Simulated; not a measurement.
# Sn2Ir2Ge, a composed functional: a self-consistent calculation at fixed positions

Program: an electronic-structure code (development build), plane waves with its own PAW datasets. The cell is a crystal's, with a point defect. It was generated, and needn't be a real material.

## Input

Lengths are in Å, energies in eV and positions fractional. Keys for the starting density, mixing and convergence are left out.

```yaml
crystal:
  lattice:
    - [2.228683, 3.559243, -0.119752]
    - [-2.113822, 3.492928, -0.108865]
    - [-0.015197, -0.184258, 5.899439]
  atoms:
    - { symbol: Sn, position: [0.323661, 0.372444, 0.233907] }
    - { symbol: Sn, position: [0.644698, 0.688921, 0.717264] }
    - { symbol: Ir, position: [0.002784, 0.030036, 0.020607] }
    - { symbol: Ir, position: [0.980206, 0.002463, 0.461361] }
    - { symbol: Ge, position: [0.251427, 0.422446, 0.830834] }
kpoints:
  mp_grid: { grid: [5, 5, 3], shift: [0.5, 0.5, 0.5] }
magnetization:
  spin_polarized: false
scf:
  occupations: { method: fermi_dirac }
  lower_state_search: "off"
hamiltonian:
  pseudopotentials: { kind: paw }
  xc: { exchange: { b88: 0.11, rpbe: 0.89 }, correlation: pbesol }
basis:
  ecutwfc: 420
```

## Result

- Free energy: -40324.2447 eV per cell, -8064.8489 eV per atom (its zero depends on the PAW datasets)
- Energy extrapolated to zero smearing: -40324.2050 eV per cell
- Valence electrons: 76
- k-points at the start of the run: 38
- Spin: not polarised

Electrons near each atom are the smooth valence density's integral over a sphere (radii in Å: Sn 1.40, Ir 1.40, Ge 1.40). The spheres may overlap, only waves up to 11 Å⁻¹ are summed, and the values aren't ionic charges.

| Atom | Electrons |
|---|---|
| Sn 1 | 12.56 |
| Sn 2 | 12.54 |
| Ir 3 | 16.22 |
| Ir 4 | 16.02 |
| Ge 5 | 13.64 |

Long-wave Fourier components of the smooth valence density, as its integral over the cell times exp(-iG·r), in electrons:

| h k l | d, Å | Re | Im |
|---|---|---|---|
| 0 0 1 | 5.890 | 5.10 | 5.21 |
| 1 0 0 | 3.748 | 13.5 | -10.6 |
| 0 1 0 | 3.644 | 3.77 | -5.39 |
| 1 1 0 | 3.519 | 10.1 | 8.97 |
| 1 0 -1 | 3.216 | 6.20 | -3.17 |
| 0 1 -1 | 3.141 | 5.75 | 2.54 |
| 1 0 1 | 3.110 | -4.08 | -13.6 |
| 1 1 -1 | 3.109 | -8.84 | 12.4 |
| 0 1 1 | 3.058 | -13.8 | -14.8 |
| 0 0 2 | 2.945 | -1.97 | 5.42 |
| 1 1 1 | 2.940 | 5.30 | -5.48 |
| 1 0 -2 | 2.358 | 12.9 | 2.31 |
| 1 1 -2 | 2.333 | 28.4 | -5.50 |
| 0 1 -2 | 2.325 | 19.4 | 2.44 |

This state isn't known to be the ground state.
